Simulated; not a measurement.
# SrY2Bi2, revPBE: a self-consistent calculation at fixed positions

Program: an electronic-structure code (development build), plane waves with its own PAW datasets. The cell is a known structure type with other elements put in, at an estimated volume, with no exact symmetry. It was generated, and needn't be a real material.

## Input

Lengths are in Å, energies in eV and positions fractional. Keys for the starting density, mixing and convergence are left out.

```yaml
crystal:
  lattice:
    - [2.46977457, 4.25607265, -0.01516855]
    - [-2.44693889, 4.24288868, -0.03644549]
    - [0.03534273, -0.0494989, 8.07890415]
  atoms:
    - { symbol: Sr, position: [0.015936, 0.955875, 0.02178] }
    - { symbol: "Y", position: [0.387051, 0.235027, 0.610712] }
    - { symbol: "Y", position: [0.707404, 0.627309, 0.367148] }
    - { symbol: Bi, position: [0.258226, 0.361102, 0.205669] }
    - { symbol: Bi, position: [0.651956, 0.633226, 0.684027] }
kpoints:
  mp_grid: { grid: [4, 4, 3], shift: [0.5, 0.0, 0.5] }
magnetization:
  spin_polarized: false
scf:
  occupations: { method: fermi_dirac }
  lower_state_search: "off"
hamiltonian:
  pseudopotentials: { kind: paw }
  xc: revpbe
basis:
  ecutwfc: 420
```

## Result

- Free energy: -36071.1875 eV per cell, -7214.2375 eV per atom (its zero depends on the PAW datasets)
- Energy extrapolated to zero smearing: -36071.1001 eV per cell
- Valence electrons: 62
- k-points at the start of the run: 24
- Spin: not polarised

Electrons near each atom are the smooth valence density's integral over a sphere (radii in Å: Sr 1.40, Y 1.40, Bi 1.40). The spheres may overlap, only waves up to 11 Å⁻¹ are summed, and the values aren't ionic charges.

| Atom | Electrons |
|---|---|
| Sr 1 | 8.06 |
| Y 2 | 9.05 |
| Y 3 | 9.15 |
| Bi 4 | 13.17 |
| Bi 5 | 13.31 |

Long-wave Fourier components of the smooth valence density, as its integral over the cell times exp(-iG·r), in electrons:

| h k l | d, Å | Re | Im |
|---|---|---|---|
| 0 0 1 | 8.078 | -7.12 | -2.85 |
| 1 0 0 | 4.266 | -7.78 | -0.27 |
| 1 1 0 | 4.249 | -12.8 | -3.27 |
| 0 1 0 | 4.246 | -12.3 | -0.46 |
| 0 0 2 | 4.039 | -9.18 | -14.7 |
| 1 1 -1 | 3.780 | 2.10 | 3.44 |
| 0 1 -1 | 3.780 | 15.1 | -4.71 |
| 1 0 1 | 3.774 | 3.36 | -15.0 |
| 1 0 -1 | 3.770 | 22.3 | -0.02 |
| 1 1 1 | 3.742 | 18.6 | 10.6 |
| 0 1 1 | 3.737 | 2.86 | 1.43 |
| 0 1 -2 | 2.947 | 19.7 | -0.19 |
| 1 1 -2 | 2.946 | 4.48 | -1.67 |
| 1 0 2 | 2.935 | -0.72 | 5.64 |

This state isn't known to be the ground state.
